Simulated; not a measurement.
# O8Sr2La2Ti2, r2SCAN: a self-consistent calculation at fixed positions

Program: an electronic-structure code (development build), plane waves with its own PAW datasets. The cell is a known structure type with other elements put in, at an estimated volume. It was generated, and needn't be a real material.

## Input

Lengths are in Å, energies in eV and positions fractional. Keys for the starting density, mixing and convergence are left out.

```yaml
crystal:
  lattice:
    - [3.872366, 0.0, 0.0]
    - [0.0, 3.872366, 0.0]
    - [0.0, 0.0, 13.718936]
  atoms:
    - { symbol: O, position: [0.0, 0.0, 0.241] }
    - { symbol: O, position: [0.5, 0.5, 0.241] }
    - { symbol: O, position: [0.5, 0.5, 0.759] }
    - { symbol: O, position: [0.0, 0.0, 0.759] }
    - { symbol: Sr, position: [0.0, 0.5, 0.5806] }
    - { symbol: Sr, position: [0.5, 0.0, 0.4194] }
    - { symbol: La, position: [0.0, 0.5, 0.8908] }
    - { symbol: La, position: [0.5, 0.0, 0.1092] }
    - { symbol: Ti, position: [0.0, 0.5, 0.276] }
    - { symbol: Ti, position: [0.5, 0.0, 0.724] }
    - { symbol: O, position: [0.0, 0.5, 0.077] }
    - { symbol: O, position: [0.5, 0.0, 0.923] }
    - { symbol: O, position: [0.0, 0.5, 0.404] }
    - { symbol: O, position: [0.5, 0.0, 0.596] }
kpoints:
  mp_grid: { grid: [5, 5, 2], shift: [0.5, 0.5, 0.5] }
magnetization:
  spin_polarized: false
scf:
  occupations: { method: fermi_dirac }
  lower_state_search: "off"
hamiltonian:
  pseudopotentials: { kind: paw }
  xc: r2scan
basis:
  ecutwfc: 500
```

## Result

- Free energy: -29221.1051 eV per cell, -2087.2218 eV per atom (its zero depends on the PAW datasets)
- Energy extrapolated to zero smearing: -29221.0155 eV per cell
- Valence electrons: 114
- k-points at the start of the run: 6
- Spin: not polarised

Electrons near each atom are the smooth valence density's integral over a sphere (radii in Å: O 0.95, Sr 1.40, La 1.40, Ti 1.40). The spheres may overlap, only waves up to 11 Å⁻¹ are summed, and the values aren't ionic charges.

| Atom | Electrons |
|---|---|
| O 1 | 5.75 |
| O 2 | 5.75 |
| O 3 | 5.75 |
| O 4 | 5.75 |
| Sr 5 | 8.14 |
| Sr 6 | 8.14 |
| La 7 | 8.06 |
| La 8 | 8.06 |
| Ti 9 | 12.04 |
| Ti 10 | 12.04 |
| O 11 | 5.60 |
| O 12 | 5.60 |
| O 13 | 5.78 |
| O 14 | 5.78 |

Long-wave Fourier components of the smooth valence density, as the integral over the cell of the density times exp(-iG·r), in electrons:

| h k l | d, Å | Re | Im |
|---|---|---|---|
| 0 0 1 | 13.719 | -2.26 | 0.00 |
| 0 0 2 | 6.859 | -20.1 | 0.00 |
| 0 0 3 | 4.573 | 1.86 | 0.00 |
| 0 1 1 | 3.727 | 0.00 | 14.4 |
| 0 1 -1 | 3.727 | 0.00 | -14.4 |
| 1 0 1 | 3.727 | 0.00 | -14.4 |
| 1 0 -1 | 3.727 | 0.00 | 14.4 |
| 0 0 4 | 3.430 | 7.25 | 0.00 |
| 0 1 2 | 3.372 | 0.00 | -6.48 |
| 0 1 -2 | 3.372 | 0.00 | 6.48 |
| 1 0 2 | 3.372 | 0.00 | 6.48 |
| 1 0 -2 | 3.372 | 0.00 | -6.48 |
| 0 1 3 | 2.955 | 0.00 | -10.8 |
| 0 1 -3 | 2.955 | 0.00 | 10.8 |

This state isn't known to be the ground state.
